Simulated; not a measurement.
# Se8Lu4Cd2, r2SCAN: a self-consistent calculation at fixed positions

Program: an electronic-structure code (development build), plane waves with its own PAW datasets. The cell is a known structure type with other elements put in, at an estimated volume, with no exact symmetry. It was generated, and needn't be a real material.

## Input

Lengths are in Å, energies in eV and positions fractional. Keys for the starting density, mixing and convergence are left out.

```yaml
crystal:
  lattice:
    - [-0.07038806, 5.69771395, 5.61903249]
    - [5.97688735, -0.23505092, 5.78369535]
    - [5.81433268, 5.69982313, -0.07249725]
  atoms:
    - { symbol: Se, position: [0.379278, 0.351543, 0.375988] }
    - { symbol: Se, position: [0.390289, 0.822948, 0.881262] }
    - { symbol: Se, position: [0.39473, 0.398274, 0.832602] }
    - { symbol: Se, position: [0.841191, 0.331416, 0.897888] }
    - { symbol: Se, position: [0.845902, 0.386974, 0.38537] }
    - { symbol: Se, position: [0.824624, 0.893977, 0.896686] }
    - { symbol: Se, position: [0.405035, 0.813905, 0.394711] }
    - { symbol: Se, position: [0.867194, 0.900816, 0.381403] }
    - { symbol: Lu, position: [0.697064, 0.608378, 0.576917] }
    - { symbol: Lu, position: [0.115897, 0.616517, 0.629795] }
    - { symbol: Lu, position: [0.679571, 0.592833, 0.094334] }
    - { symbol: Lu, position: [0.584836, 0.128456, 0.632318] }
    - { symbol: Cd, position: [0.991534, 0.008035, 0.978137] }
    - { symbol: Cd, position: [0.212766, 0.26805, 0.238306] }
kpoints:
  mp_grid: { grid: [3, 3, 3], shift: [0.0, 0.5, 0.5] }
magnetization:
  spin_polarized: false
scf:
  occupations: { method: fermi_dirac }
  lower_state_search: "off"
hamiltonian:
  pseudopotentials: { kind: paw }
  xc: r2scan
basis:
  ecutwfc: 500
```

## Result

- Free energy: -119356.4709 eV per cell, -8525.4622 eV per atom (its zero depends on the PAW datasets)
- Energy extrapolated to zero smearing: -119356.4708 eV per cell
- Valence electrons: 268
- k-points at the start of the run: 14
- Spin: not polarised

Electrons near each atom are the smooth valence density's integral over a sphere (radii in Å: Se 1.40, Lu 1.40, Cd 1.40). The spheres may overlap, only waves up to 11 Å⁻¹ are summed, and the values aren't ionic charges.

| Atom | Electrons |
|---|---|
| Se 1 | 15.13 |
| Se 2 | 15.06 |
| Se 3 | 15.12 |
| Se 4 | 15.30 |
| Se 5 | 15.37 |
| Se 6 | 15.22 |
| Se 7 | 15.07 |
| Se 8 | 15.14 |
| Lu 9 | 22.89 |
| Lu 10 | 22.65 |
| Lu 11 | 22.78 |
| Lu 12 | 22.72 |
| Cd 13 | 18.94 |
| Cd 14 | 18.67 |

Long-wave Fourier components of the smooth valence density, as the integral over the cell of the density times exp(-iG·r), in electrons:

| h k l | d, Å | Re | Im |
|---|---|---|---|
| 0 1 0 | 6.944 | -24.7 | 8.11 |
| 0 0 1 | 6.696 | -15.1 | 16.8 |
| 1 0 0 | 6.684 | -10.6 | 33.2 |
| 1 1 1 | 6.580 | -8.95 | -12.8 |
| 0 1 1 | 5.927 | 6.17 | 1.94 |
| 1 0 1 | 5.809 | 7.67 | -2.13 |
| 1 1 0 | 5.734 | -2.63 | 0.07 |
| 1 -1 0 | 4.232 | 27.7 | -3.14 |
| 0 1 -1 | 4.166 | 33.6 | -6.94 |
| 1 2 1 | 4.151 | 32.6 | -9.90 |
| 1 0 -1 | 4.091 | 27.1 | 12.2 |
| 1 1 2 | 4.070 | 31.5 | 4.61 |
| 2 1 1 | 4.000 | 28.5 | 11.3 |
| 0 2 1 | 3.625 | 43.2 | 39.1 |

This state isn't known to be the ground state.
